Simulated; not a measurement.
# Br2OK4, r2SCAN: a self-consistent calculation at fixed positions

Program: an electronic-structure code (development build), plane waves with its own PAW datasets. The cell is a known structure type with other elements put in, at an estimated volume. It was generated, and needn't be a real material.

## Input

Lengths are in Å, energies in eV and positions fractional. Keys for the starting density, mixing and convergence are left out.

```yaml
crystal:
  lattice:
    - [0.0, 5.292444, 0.0]
    - [5.292444, 0.0, 0.0]
    - [2.646222, 2.646222, -8.384887]
  atoms:
    - { symbol: Br, position: [0.35614, 0.35614, 0.28772] }
    - { symbol: Br, position: [0.64386, 0.64386, 0.71228] }
    - { symbol: O, position: [0.0, 0.0, 0.0] }
    - { symbol: K, position: [0.15489, 0.15489, 0.69022] }
    - { symbol: K, position: [0.84511, 0.84511, 0.30978] }
    - { symbol: K, position: [0.5, 0.0, 0.0] }
    - { symbol: K, position: [0.0, 0.5, 0.0] }
kpoints:
  mp_grid: { grid: [4, 4, 2], shift: [0.5, 0.5, 0.5] }
magnetization:
  spin_polarized: false
scf:
  occupations: { method: fermi_dirac }
  lower_state_search: "off"
hamiltonian:
  pseudopotentials: { kind: paw }
  xc: r2scan
basis:
  ecutwfc: 500
```

## Result

- Free energy: -12333.0680 eV per cell, -1761.8669 eV per atom (its zero depends on the PAW datasets)
- Energy extrapolated to zero smearing: -12333.0679 eV per cell
- Valence electrons: 56
- k-points at the start of the run: 10
- Spin: not polarised

Electrons near each atom are the smooth valence density's integral over a sphere (radii in Å: Br 1.40, O 0.95, K 1.40). The spheres may overlap, only waves up to 11 Å⁻¹ are summed, and the values aren't ionic charges.

| Atom | Electrons |
|---|---|
| Br 1 | 6.09 |
| Br 2 | 6.09 |
| O 3 | 5.58 |
| K 4 | 7.83 |
| K 5 | 7.83 |
| K 6 | 7.87 |
| K 7 | 7.87 |

Long-wave Fourier components of the smooth valence density, as its integral over the cell times exp(-iG·r), in electrons:

| h k l | d, Å | Re | Im |
|---|---|---|---|
| 0 0 1 | 8.385 | 13.5 | 0.00 |
| 0 1 0 | 5.047 | 7.23 | 0.00 |
| 0 1 1 | 5.047 | 7.23 | 0.00 |
| 1 0 0 | 5.047 | 7.23 | 0.00 |
| 1 0 1 | 5.047 | 7.23 | 0.00 |
| 0 0 2 | 4.192 | 1.04 | 0.00 |
| 0 1 2 | 3.843 | 1.28 | 0.00 |
| 0 1 -1 | 3.843 | 1.28 | 0.00 |
| 1 0 2 | 3.843 | 1.28 | 0.00 |
| 1 0 -1 | 3.843 | 1.28 | 0.00 |
| 1 1 1 | 3.742 | 13.6 | 0.00 |
| 1 -1 0 | 3.742 | 13.6 | 0.00 |
| 1 1 0 | 3.417 | -12.0 | 0.00 |
| 1 1 2 | 3.417 | -12.0 | 0.00 |

This state isn't known to be the ground state.
